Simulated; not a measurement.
# BrGa2S4, r2SCAN: a self-consistent calculation at fixed positions

Program: an electronic-structure code (development build), plane waves with its own PAW datasets. The cell is a known structure type with other elements put in, then strained and with its atoms displaced. It was generated, and needn't be a real material.

## Input

Lengths are in Å, energies in eV and positions fractional. Keys for the starting density, mixing and convergence are left out.

```yaml
crystal:
  lattice:
    - [3.839619, 0.063372, 0.023702]
    - [-1.864927, 3.31137, -0.015098]
    - [0.078201, -0.01237, 12.604928]
  atoms:
    - { symbol: Br, position: [0.983039, 0.991747, 0.491502] }
    - { symbol: Ga, position: [0.361647, 0.70521, 0.212046] }
    - { symbol: Ga, position: [0.68748, 0.363996, 0.786969] }
    - { symbol: S, position: [0.344001, 0.680679, 0.863119] }
    - { symbol: S, position: [0.735987, 0.397043, 0.126135] }
    - { symbol: S, position: [0.32775, 0.644903, 0.395794] }
    - { symbol: S, position: [0.706362, 0.37333, 0.607244] }
kpoints:
  mp_grid: { grid: [5, 5, 2], shift: [0.0, 0.0, 0.0] }
magnetization:
  spin_polarized: false
scf:
  occupations: { method: cold, width: 0.1719 }
  lower_state_search: "off"
hamiltonian:
  pseudopotentials: { kind: paw }
  xc: r2scan
basis:
  ecutwfc: 500
```

## Result

- Free energy: -13995.8940 eV per cell, -1999.4134 eV per atom (its zero depends on the PAW datasets)
- Energy extrapolated to zero smearing: -13995.8920 eV per cell
- Valence electrons: 57
- k-points at the start of the run: 26
- Spin: not polarised

Electrons near each atom are the smooth valence density's integral over a sphere (radii in Å: Br 1.40, Ga 1.40, S 1.32). The spheres may overlap, only waves up to 11 Å⁻¹ are summed, and the values aren't ionic charges.

| Atom | Electrons |
|---|---|
| Br 1 | 6.11 |
| Ga 2 | 11.93 |
| Ga 3 | 12.04 |
| S 4 | 5.30 |
| S 5 | 5.24 |
| S 6 | 5.28 |
| S 7 | 5.28 |

Long-wave Fourier components of the smooth valence density, as its integral over the cell times exp(-iG·r), in electrons:

| h k l | d, Å | Re | Im |
|---|---|---|---|
| 0 0 1 | 12.604 | -1.99 | 0.03 |
| 0 0 2 | 6.302 | -13.5 | 0.31 |
| 0 0 3 | 4.201 | -20.5 | -1.49 |
| 1 0 0 | 3.377 | -10.9 | 2.62 |
| 0 1 0 | 3.342 | -13.5 | 3.30 |
| 1 -1 0 | 3.282 | -12.2 | -0.28 |
| 1 0 1 | 3.269 | -19.6 | 1.79 |
| 1 0 -1 | 3.254 | 9.70 | -1.17 |
| 0 1 -1 | 3.232 | -19.6 | 3.77 |
| 0 1 1 | 3.228 | 10.4 | -2.40 |
| 1 -1 1 | 3.185 | 9.84 | 0.13 |
| 1 -1 -1 | 3.167 | -20.3 | -1.01 |
| 0 0 4 | 3.151 | 3.34 | 0.25 |
| 1 0 2 | 2.989 | 13.1 | -1.12 |

This state isn't known to be the ground state.
